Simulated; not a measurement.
# Li2Ru, a composed functional: a self-consistent calculation at fixed positions

Program: an electronic-structure code (development build), plane waves with its own PAW datasets. The cell is a known structure type with other elements put in, then strained and with its atoms displaced. It was generated, and needn't be a real material.

## Input

Lengths are in Å, energies in eV and positions fractional. Keys for the starting density, mixing and convergence are left out.

```yaml
crystal:
  lattice:
    - [4.227198, -0.008893, 0.027007]
    - [-2.1213, 3.651406, 0.012721]
    - [0.017072, 0.019142, 2.644603]
  atoms:
    - { symbol: Li, position: [0.341307, 0.667193, 0.520908] }
    - { symbol: Li, position: [0.678587, 0.326521, 0.50066] }
    - { symbol: Ru, position: [0.011856, 0.999187, 0.966423], spin: 2.0 }
kpoints:
  mp_grid: { grid: [5, 5, 7], shift: [0, 0, 0] }
magnetization:
  spin_polarized: true
scf:
  occupations: { method: fermi_dirac }
hamiltonian:
  pseudopotentials: { kind: paw }
  xc: { exchange: pbesol, correlation: pbesol, exx: { coeff: 0.107 } }
basis:
  ecutwfc: 420
```

## Result

- Free energy: -6229.7416 eV per cell, -2076.5805 eV per atom (its zero depends on the PAW datasets)
- Energy extrapolated to zero smearing: -6229.7202 eV per cell
- Valence electrons: 22
- k-points at the start of the run: 88
- Spin: collinear
- Total spin moment of the cell: about 0.8 μB

Electrons near each atom are the smooth valence density's integral over a sphere (radii in Å: Li 1.40, Ru 1.40). The spheres may overlap, only waves up to 11 Å⁻¹ are summed, and the values aren't ionic charges. The spin moments are the program's own, from other spheres that don't overlap.

| Atom | Electrons | Spin moment, μB |
|---|---|---|
| Li 1 | 3.00 | -0.01 |
| Li 2 | 3.00 | -0.01 |
| Ru 3 | 14.97 | 0.74 |

Long-wave Fourier components of the smooth valence density, as its integral over the cell times exp(-iG·r), in electrons:

| h k l | d, Å | Re | Im |
|---|---|---|---|
| 1 -1 0 | 3.664 | 9.00 | -0.71 |
| 1 0 0 | 3.650 | 9.16 | -0.71 |
| 0 1 0 | 3.647 | 9.22 | 0.02 |
| 0 0 1 | 2.644 | 4.86 | 2.02 |
| 1 0 1 | 2.160 | 8.13 | 0.67 |
| 0 1 1 | 2.156 | 7.66 | 1.33 |
| 1 -1 1 | 2.148 | 7.85 | 0.63 |
| 1 -1 -1 | 2.140 | 7.94 | -1.87 |
| 0 1 -1 | 2.126 | 7.86 | -1.16 |
| 1 0 -1 | 2.123 | 7.41 | -1.78 |
| 2 -1 0 | 2.114 | 9.21 | -1.40 |
| 1 -2 0 | 2.111 | 9.26 | -0.84 |
| 1 1 0 | 2.103 | 9.27 | -0.56 |
| 2 -2 0 | 1.832 | 3.61 | -0.57 |

This state isn't known to be the ground state.
